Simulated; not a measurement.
# Ga2S4I, a composed functional: a self-consistent calculation at fixed positions

Program: an electronic-structure code (development build), plane waves with its own PAW datasets. The cell is a known structure type with other elements put in, at an estimated volume. It was generated, and needn't be a real material.

## Input

Lengths are in Å, energies in eV and positions fractional. Keys for the starting density, mixing and convergence are left out.

```yaml
crystal:
  lattice:
    - [0.0, 5.342814, 0.0]
    - [5.342814, 0.0, 0.0]
    - [2.671407, 2.671407, -5.168161]
  atoms:
    - { symbol: Ga, position: [0.75, 0.25, 0.5] }
    - { symbol: S, position: [0.3738, 0.4384, 0.7104] }
    - { symbol: S, position: [0.5616, 0.0842, 0.2896] }
    - { symbol: S, position: [0.9158, 0.8512, 0.7104] }
    - { symbol: S, position: [0.1488, 0.6262, 0.2896] }
    - { symbol: Ga, position: [0.5, 0.5, 0.0] }
    - { symbol: I, position: [0.0, 0.0, 0.0] }
kpoints:
  mp_grid: { grid: [2, 2, 2], shift: [0, 0, 0] }
magnetization:
  spin_polarized: false
scf:
  occupations: { method: fermi_dirac }
hamiltonian:
  pseudopotentials: { kind: paw }
  xc:
    exchange: pbe
    correlation: pbe
    exx: { coeff: 0.211, omega: 0.231 }
basis:
  ecutwfc: 420
```

## Result

The hybrid ran on the mesh above. Its free energy and density were then corrected to a 4×4×4 mesh, by adding the change that a PBE run showed between the two meshes.

- Free energy: -18690.5468 eV per cell, -2670.0781 eV per atom (its zero depends on the PAW datasets)
- Valence electrons: 67
- k-points at the start of the run: 4
- Spin: not polarised

Electrons near each atom are the smooth valence density's integral over a sphere (radii in Å: Ga 1.40, S 1.32, I 1.40). The spheres may overlap, only waves up to 11 Å⁻¹ are summed, and the values aren't ionic charges.

| Atom | Electrons |
|---|---|
| Ga 1 | 12.02 |
| S 2 | 5.36 |
| S 3 | 5.36 |
| S 4 | 5.36 |
| S 5 | 5.36 |
| Ga 6 | 12.18 |
| I 7 | 15.21 |

Long-wave Fourier components of the smooth valence density, as its integral over the cell times exp(-iG·r), in electrons:

| h k l | d, Å | Re | Im |
|---|---|---|---|
| 0 0 1 | 5.168 | 9.28 | 0.00 |
| 0 1 0 | 4.746 | 1.71 | -8.10 |
| 0 1 1 | 4.746 | 1.71 | 8.10 |
| 1 0 0 | 4.746 | 1.71 | 8.10 |
| 1 0 1 | 4.746 | 1.71 | -8.10 |
| 1 1 1 | 3.778 | 11.4 | 0.00 |
| 1 -1 0 | 3.778 | 11.4 | 0.00 |
| 1 1 0 | 3.050 | 28.5 | 9.98 |
| 1 1 2 | 3.050 | 28.5 | -9.98 |
| 1 -1 1 | 3.050 | 28.5 | 9.98 |
| 1 -1 -1 | 3.050 | 28.5 | -9.98 |
| 0 1 2 | 2.896 | 1.56 | -9.55 |
| 0 1 -1 | 2.896 | 1.56 | 9.55 |
| 1 0 2 | 2.896 | 1.56 | 9.55 |

This state isn't known to be the ground state.
